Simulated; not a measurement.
# Hg3Sc4, a composed functional: a self-consistent calculation at fixed positions

Program: an electronic-structure code (development build), plane waves with its own PAW datasets. The cell is a crystal's, with a point defect. It was generated, and needn't be a real material.

## Input

Lengths are in Å, energies in eV and positions fractional. Keys for the starting density, mixing and convergence are left out.

```yaml
crystal:
  lattice:
    - [3.592194, 0.011704, -3.567973]
    - [0.036722, 7.19614, 0.013314]
    - [3.522592, 0.025018, 3.498371]
  atoms:
    - { symbol: Hg, position: [0.98928, 0.978481, 0.975202] }
    - { symbol: Hg, position: [0.055666, 0.465525, 0.025288] }
    - { symbol: Hg, position: [0.571142, 0.49806, 0.626687] }
    - { symbol: Sc, position: [0.02763, 0.246411, 0.477643] }
    - { symbol: Sc, position: [0.940076, 0.751449, 0.578695] }
    - { symbol: Sc, position: [0.544698, 0.2142, 0.954137] }
    - { symbol: Sc, position: [0.529728, 0.782605, 0.935153] }
kpoints:
  mp_grid: { grid: [4, 3, 4], shift: [0.0, 0.5, 0.0] }
magnetization:
  spin_polarized: false
scf:
  occupations: { method: fermi_dirac }
  lower_state_search: "off"
hamiltonian:
  pseudopotentials: { kind: paw }
  xc: { exchange: { pbe: 0.53, rpbe: 0.47 }, correlation: pbe }
basis:
  ecutwfc: 420
```

## Result

- Free energy: -50011.5369 eV per cell, -7144.5053 eV per atom (its zero depends on the PAW datasets)
- Energy extrapolated to zero smearing: -50011.4295 eV per cell
- Valence electrons: 104
- k-points at the start of the run: 26
- Spin: not polarised

Electrons near each atom are the smooth valence density's integral over a sphere (radii in Å: Hg 1.40, Sc 1.40). The spheres may overlap, only waves up to 11 Å⁻¹ are summed, and the values aren't ionic charges.

| Atom | Electrons |
|---|---|
| Hg 1 | 18.82 |
| Hg 2 | 18.66 |
| Hg 3 | 18.84 |
| Sc 4 | 9.36 |
| Sc 5 | 9.58 |
| Sc 6 | 9.47 |
| Sc 7 | 9.58 |

Long-wave Fourier components of the smooth valence density, as its integral over the cell times exp(-iG·r), in electrons:

| h k l | d, Å | Re | Im |
|---|---|---|---|
| 0 1 0 | 7.196 | -13.5 | -1.61 |
| 1 0 0 | 5.063 | 17.0 | 8.42 |
| 0 0 1 | 4.964 | 21.3 | 20.7 |
| 1 1 0 | 4.150 | 7.20 | -1.17 |
| 1 -1 0 | 4.132 | 16.7 | 1.82 |
| 0 1 1 | 4.105 | 7.40 | -5.57 |
| 0 1 -1 | 4.067 | 20.2 | 4.54 |
| 0 2 0 | 3.598 | 13.6 | 9.77 |
| 1 0 1 | 3.557 | 2.50 | -17.8 |
| 1 0 -1 | 3.533 | 18.2 | 5.50 |
| 1 1 1 | 3.202 | -6.83 | 20.7 |
| 1 -1 -1 | 3.176 | -21.0 | -2.68 |
| 1 -1 1 | 3.175 | -4.45 | 22.0 |
| 1 1 -1 | 3.166 | -7.81 | -0.69 |

This state isn't known to be the ground state.
